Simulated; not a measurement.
# Ba4O12TbSb2, a composed functional: a self-consistent calculation at fixed positions

Program: an electronic-structure code (development build), plane waves with its own PAW datasets. The cell is a crystal's, with a point defect. It was generated, and needn't be a real material.

## Input

Lengths are in Å, energies in eV and positions fractional. Keys for the starting density, mixing and convergence are left out.

```yaml
crystal:
  lattice:
    - [-4.219946, 8.44818, 4.096035]
    - [4.353684, 0.03126, 4.167252]
    - [4.351865, 4.27351, 0.033079]
  atoms:
    - { symbol: Ba, position: [0.133972, 0.378081, 0.265229] }
    - { symbol: Ba, position: [0.6178, 0.84676, 0.262852] }
    - { symbol: Ba, position: [0.380303, 0.149384, 0.715565] }
    - { symbol: Ba, position: [0.884074, 0.63587, 0.740859] }
    - { symbol: O, position: [0.380732, 0.582116, 0.254331] }
    - { symbol: O, position: [0.888717, 0.15561, 0.20781] }
    - { symbol: O, position: [0.097121, 0.867011, 0.228982] }
    - { symbol: O, position: [0.626937, 0.386711, 0.223908] }
    - { symbol: O, position: [0.12408, 0.853324, 0.774997] }
    - { symbol: O, position: [0.618775, 0.364328, 0.746238] }
    - { symbol: O, position: [0.396897, 0.598334, 0.766704] }
    - { symbol: O, position: [0.867376, 0.077705, 0.781352] }
    - { symbol: O, position: [0.106036, 0.369504, 0.756903] }
    - { symbol: O, position: [0.602586, 0.863472, 0.771761] }
    - { symbol: O, position: [0.385942, 0.140827, 0.236477] }
    - { symbol: O, position: [0.881741, 0.616006, 0.261119] }
    - { symbol: Tb, position: [0.26292, 0.766221, 0.491476], spin: 6.0 }
    - { symbol: Sb, position: [0.00158, 0.01439, 0.00441] }
    - { symbol: Sb, position: [0.474451, 0.480329, 0.03117] }
kpoints:
  mp_grid: { grid: [2, 4, 4], shift: [0.5, 0.5, 0.0] }
magnetization:
  spin_polarized: true
scf:
  occupations: { method: fermi_dirac, width: 0.1489 }
hamiltonian:
  pseudopotentials: { kind: paw }
  xc: { exchange: slater, correlation: lyp }
basis:
  ecutwfc: 420
```

## Result

- Free energy: -51625.1238 eV per cell, -2717.1118 eV per atom (its zero depends on the PAW datasets)
- Energy extrapolated to zero smearing: -51624.6903 eV per cell
- Valence electrons: 161
- k-points at the start of the run: 16
- Spin: collinear
- Total spin moment of the cell: about 8.8 μB

Electrons near each atom are the smooth valence density's integral over a sphere (radii in Å: Ba 1.40, O 0.95, Tb 1.40, Sb 1.40). The spheres may overlap, only waves up to 11 Å⁻¹ are summed, and the values aren't ionic charges. The spin moments are the program's own, from other spheres that don't overlap.

| Atom | Electrons | Spin moment, μB |
|---|---|---|
| Ba 1 | 7.34 | 0.00 |
| Ba 2 | 7.31 | 0.00 |
| Ba 3 | 7.36 | 0.00 |
| Ba 4 | 7.32 | 0.00 |
| O 5 | 5.78 | 0.01 |
| O 6 | 5.51 | 0.20 |
| O 7 | 5.75 | 0.04 |
| O 8 | 5.42 | 0.34 |
| O 9 | 5.58 | 0.06 |
| O 10 | 5.34 | 0.59 |
| O 11 | 5.76 | 0.03 |
| O 12 | 5.42 | 0.34 |
| O 13 | 5.69 | 0.04 |
| O 14 | 5.42 | 0.39 |
| O 15 | 5.85 | 0.02 |
| O 16 | 5.38 | 0.54 |
| Tb 17 | 16.98 | 5.86 |
| Sb 18 | 14.19 | 0.00 |
| Sb 19 | 14.61 | 0.00 |

Long-wave Fourier components of the smooth valence density, as its integral over the cell times exp(-iG·r), in electrons:

| h k l | d, Å | Re | Im |
|---|---|---|---|
| 1 0 0 | 9.663 | -1.82 | -19.3 |
| 0 1 1 | 5.224 | -0.20 | -12.8 |
| 1 0 1 | 5.125 | 1.95 | 16.0 |
| 0 1 0 | 5.031 | -2.68 | 12.1 |
| 1 1 1 | 4.933 | 12.2 | 1.60 |
| 1 -1 0 | 4.886 | 12.9 | 0.47 |
| 0 0 1 | 4.882 | 11.4 | -3.32 |
| 2 0 0 | 4.831 | 17.2 | 6.08 |
| 1 -1 -1 | 4.319 | 34.5 | 5.86 |
| 2 0 1 | 4.241 | 35.6 | -0.41 |
| 1 1 0 | 4.133 | 33.9 | 2.91 |
| 2 -1 0 | 3.902 | -1.92 | 9.40 |
| 2 1 1 | 3.864 | 4.29 | 2.84 |
| 1 0 -1 | 3.856 | 4.27 | 12.1 |

This state isn't known to be the ground state. An open f shell has many self-consistent states, and a run often ends in a higher one.
